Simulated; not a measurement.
# Si2NdCo2, a composed functional: a self-consistent calculation at fixed positions

Program: an electronic-structure code (development build), plane waves with its own PAW datasets. The cell is a slab in vacuum. It was generated, and needn't be a real material.

## Input

Lengths are in Å, energies in eV and positions fractional. Keys for the starting density, mixing and convergence are left out.

```yaml
crystal:
  lattice:
    - [5.57142, 0.0, 0.0]
    - [-1.231266, 3.7018, 0.0]
    - [0.0, 0.0, 19.82277588]
  atoms:
    - { symbol: Si, position: [0.00647, 0.550636, 0.55414109] }
    - { symbol: Si, position: [0.345279, 0.738484, 0.49481859] }
    - { symbol: Nd, position: [0.010048, 0.069946, 0.42879968] }
    - { symbol: Co, position: [0.615585, 0.27561, 0.46892769] }
    - { symbol: Co, position: [0.750004, 0.89701, 0.57120032] }
kpoints:
  mp_grid: { grid: [4, 5, 1], shift: [0.5, 0.5, 0.0] }
magnetization:
  spin_polarized: false
scf:
  occupations: { method: methfessel_paxton, width: 0.0826 }
hamiltonian:
  pseudopotentials: { kind: paw }
  xc: { exchange: r2scan, correlation: pbesol }
efield:
  axis: 3
  dipole_correction: true
  amplitude: -0.239
basis:
  ecutwfc: 500
```

## Result

- Free energy: -18902.3821 eV per cell, -3780.4764 eV per atom (its zero depends on the PAW datasets)
- Energy extrapolated to zero smearing: -18902.3799 eV per cell
- Valence electrons: 56
- k-points at the start of the run: 10
- Spin: not polarised

Electrons near each atom are the smooth valence density's integral over a sphere (radii in Å: Si 1.40, Nd 1.40, Co 1.39). The spheres may overlap, only waves up to 11 Å⁻¹ are summed, and the values aren't ionic charges.

| Atom | Electrons |
|---|---|
| Si 1 | 3.49 |
| Si 2 | 3.64 |
| Nd 3 | 11.59 |
| Co 4 | 16.55 |
| Co 5 | 16.36 |

Long-wave Fourier components of the smooth valence density, as its integral over the cell times exp(-iG·r), in electrons:

| h k l | d, Å | Re | Im |
|---|---|---|---|
| 0 0 1 | 19.823 | -51.7 | -0.63 |
| 0 0 2 | 9.911 | 40.1 | 1.36 |
| 0 0 3 | 6.608 | -24.4 | -2.39 |
| 1 0 0 | 5.287 | 0.12 | 22.4 |
| 1 0 1 | 5.108 | -3.93 | -21.8 |
| 1 0 -1 | 5.108 | 5.73 | -19.6 |
| 0 0 4 | 4.956 | 8.51 | 3.91 |
| 1 0 2 | 4.665 | 4.71 | 17.5 |
| 1 0 -2 | 4.665 | -11.8 | 14.5 |
| 1 0 3 | 4.128 | -2.50 | -10.2 |
| 1 0 -3 | 4.128 | 16.2 | -8.56 |
| 0 0 5 | 3.965 | 4.46 | -6.02 |
| 0 1 0 | 3.702 | 14.4 | -6.64 |
| 0 1 1 | 3.639 | -20.4 | 8.35 |

This state isn't known to be the ground state.
